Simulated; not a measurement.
# Se2ErK, revPBE +U with spin-orbit coupling: a self-consistent calculation at fixed positions

Program: an electronic-structure code (development build), plane waves with its own PAW datasets. The cell is a known structure type with other elements put in, then strained and with its atoms displaced. It was generated, and needn't be a real material.

## Input

Lengths are in Å, energies in eV and positions fractional. Keys for the starting density, mixing and convergence are left out.

```yaml
crystal:
  lattice:
    - [4.029678, 0.077375, 0.008631]
    - [-1.947831, 3.464034, -0.011144]
    - [-0.028345, -2.350061, 7.581657]
  atoms:
    - { symbol: Se, position: [0.211745, 0.39044, 0.699682] }
    - { symbol: Se, position: [0.77632, 0.505488, 0.319194] }
    - { symbol: Er, position: [0.487492, 0.994226, 0.514805], spin: 3, spin_axis: [0.99981, 0.0192, 0.00214] }
    - { symbol: K, position: [0.024014, 0.996833, 0.002186] }
kpoints:
  mp_grid: { grid: [5, 5, 3], shift: [0.0, 0.0, 0.5] }
magnetization:
  noncollinear: true
  spin_orbit: true
scf:
  occupations: { method: gaussian, width: 0.1915 }
hamiltonian:
  pseudopotentials: { kind: paw_fr }
  xc: revpbe
  hubbard:
    projectors: all-electron-ortho-atomic
    sites: [{ species: Er, l: f, u_eff: 3.69 }]
basis:
  ecutwfc: 420
```

## Result

- Free energy: -24603.3182 eV per cell, -6150.8295 eV per atom (its zero depends on the PAW datasets)
- Energy extrapolated to zero smearing: -24603.3181 eV per cell
- Valence electrons: 63
- k-points at the start of the run: 75
- Spin: spinor wavefunctions
- Total spin moment of the cell: about (0.7, 1.0, 2.4) μB

Electrons near each atom are the smooth valence density's integral over a sphere (radii in Å: Se 1.40, Er 1.40, K 1.40). The spheres may overlap, only waves up to 11 Å⁻¹ are summed, and the values aren't ionic charges. The spin moments are the program's own, under a smooth weight round each atom that overlaps its neighbours', so an atom can show some of a neighbour's spin and they needn't add up to the total.

| Atom | Electrons | Spin moment (x, y, z), μB |
|---|---|---|
| Se 1 | 15.28 | 0.00, 0.00, 0.01 |
| Se 2 | 15.21 | 0.00, 0.00, 0.01 |
| Er 3 | 19.96 | 0.66, 0.92, 2.29 |
| K 4 | 7.86 | 0.00, 0.00, 0.00 |

Eigenvalues of the Hubbard occupation matrices (spin and orbital together):

- Er 3 4f: 0.01 0.03 0.05 1.00 1.00 1.00 1.00 1.00 1.00 1.00 1.00 1.00 1.00 1.00

Long-wave Fourier components of the smooth valence density, as its integral over the cell times exp(-iG·r), in electrons:

| h k l | d, Å | Re | Im |
|---|---|---|---|
| 0 0 1 | 7.577 | -23.2 | 2.40 |
| 0 0 2 | 3.788 | 3.87 | -1.02 |
| 1 0 0 | 3.509 | -5.15 | -1.93 |
| 0 1 -1 | 3.462 | -9.51 | -1.68 |
| 1 -1 0 | 3.393 | -6.31 | -2.69 |
| 1 0 -1 | 3.387 | -2.42 | -0.38 |
| 0 1 0 | 3.342 | 0.10 | -6.41 |
| 1 -1 1 | 3.293 | -0.74 | 6.01 |
| 1 0 1 | 3.014 | 37.9 | -1.44 |
| 0 1 -2 | 2.986 | 37.3 | 12.1 |
| 1 -1 -1 | 2.932 | 37.0 | -3.12 |
| 1 0 -2 | 2.796 | 2.21 | -2.48 |
| 0 1 1 | 2.768 | 4.51 | 4.50 |
| 1 -1 2 | 2.748 | 1.68 | -3.57 |

This state isn't known to be the ground state. An open f shell has many self-consistent states, and a run often ends in a higher one.
